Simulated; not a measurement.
# BaCs2CoO5, r2SCAN with spin-orbit coupling: a self-consistent calculation at fixed positions

Program: an electronic-structure code (development build), plane waves with its own PAW datasets. The cell is a known structure type with other elements put in, at an estimated volume. It was generated, and needn't be a real material.

## Input

Lengths are in Å, energies in eV and positions fractional. Keys for the starting density, mixing and convergence are left out.

```yaml
crystal:
  lattice:
    - [0.0, 6.20125, 0.0]
    - [4.01616, 0.0, 0.0]
    - [2.00808, 3.100625, -6.157398]
  atoms:
    - { symbol: Ba, position: [0.0, 0.0, 0.0] }
    - { symbol: Cs, position: [0.7036, 0.2036, 0.5928] }
    - { symbol: Cs, position: [0.2964, 0.7964, 0.4072] }
    - { symbol: Co, position: [0.5, 0.5, 0.0] }
    - { symbol: O, position: [0.5, 0.0, 0.0] }
    - { symbol: O, position: [0.109, 0.351, 0.298] }
    - { symbol: O, position: [0.593, 0.351, 0.298] }
    - { symbol: O, position: [0.891, 0.649, 0.702] }
    - { symbol: O, position: [0.407, 0.649, 0.702] }
kpoints:
  mp_grid: { grid: [3, 5, 3], shift: [0.0, 0.5, 0.0] }
magnetization:
  noncollinear: true
  spin_orbit: true
scf:
  occupations: { method: fermi_dirac }
hamiltonian:
  pseudopotentials: { kind: paw_fr }
  xc: r2scan
basis:
  ecutwfc: 500
```

## Result

- Free energy: -25261.7238 eV per cell, -2806.8582 eV per atom (its zero depends on the PAW datasets)
- Energy extrapolated to zero smearing: -25261.5878 eV per cell
- Valence electrons: 75
- k-points at the start of the run: 16
- Spin: spinor wavefunctions, with every site's spin moment under 0.01 μB

Electrons near each atom are the smooth valence density's integral over a sphere (radii in Å: Ba 1.40, Cs 1.40, Co 1.39, O 0.95). The spheres may overlap, only waves up to 11 Å⁻¹ are summed, and the values aren't ionic charges.

| Atom | Electrons |
|---|---|
| Ba 1 | 7.26 |
| Cs 2 | 6.80 |
| Cs 3 | 6.80 |
| Co 4 | 16.25 |
| O 5 | 5.59 |
| O 6 | 5.49 |
| O 7 | 5.49 |
| O 8 | 5.49 |
| O 9 | 5.49 |

Long-wave Fourier components of the smooth valence density, as its integral over the cell times exp(-iG·r), in electrons:

| h k l | d, Å | Re | Im |
|---|---|---|---|
| 0 0 1 | 6.157 | 10.4 | 0.00 |
| 1 0 0 | 5.539 | -18.3 | 0.00 |
| 1 0 1 | 5.539 | -18.3 | 0.00 |
| 0 1 0 | 3.818 | -13.4 | 0.00 |
| 0 1 1 | 3.818 | -13.4 | 0.00 |
| 1 0 2 | 3.423 | -7.02 | 0.00 |
| 1 0 -1 | 3.423 | -7.02 | 0.00 |
| 1 1 1 | 3.371 | 5.95 | 0.00 |
| 1 -1 0 | 3.371 | 5.95 | 0.00 |
| 2 0 1 | 3.101 | 8.75 | 0.00 |
| 0 0 2 | 3.079 | 8.09 | 0.00 |
| 1 1 0 | 2.957 | 15.7 | 0.00 |
| 1 1 2 | 2.957 | 15.7 | 0.00 |
| 1 -1 1 | 2.957 | 15.7 | 0.00 |

A later search on this cell and these settings reached a state 100 meV per atom lower, so the state above isn't the ground state.
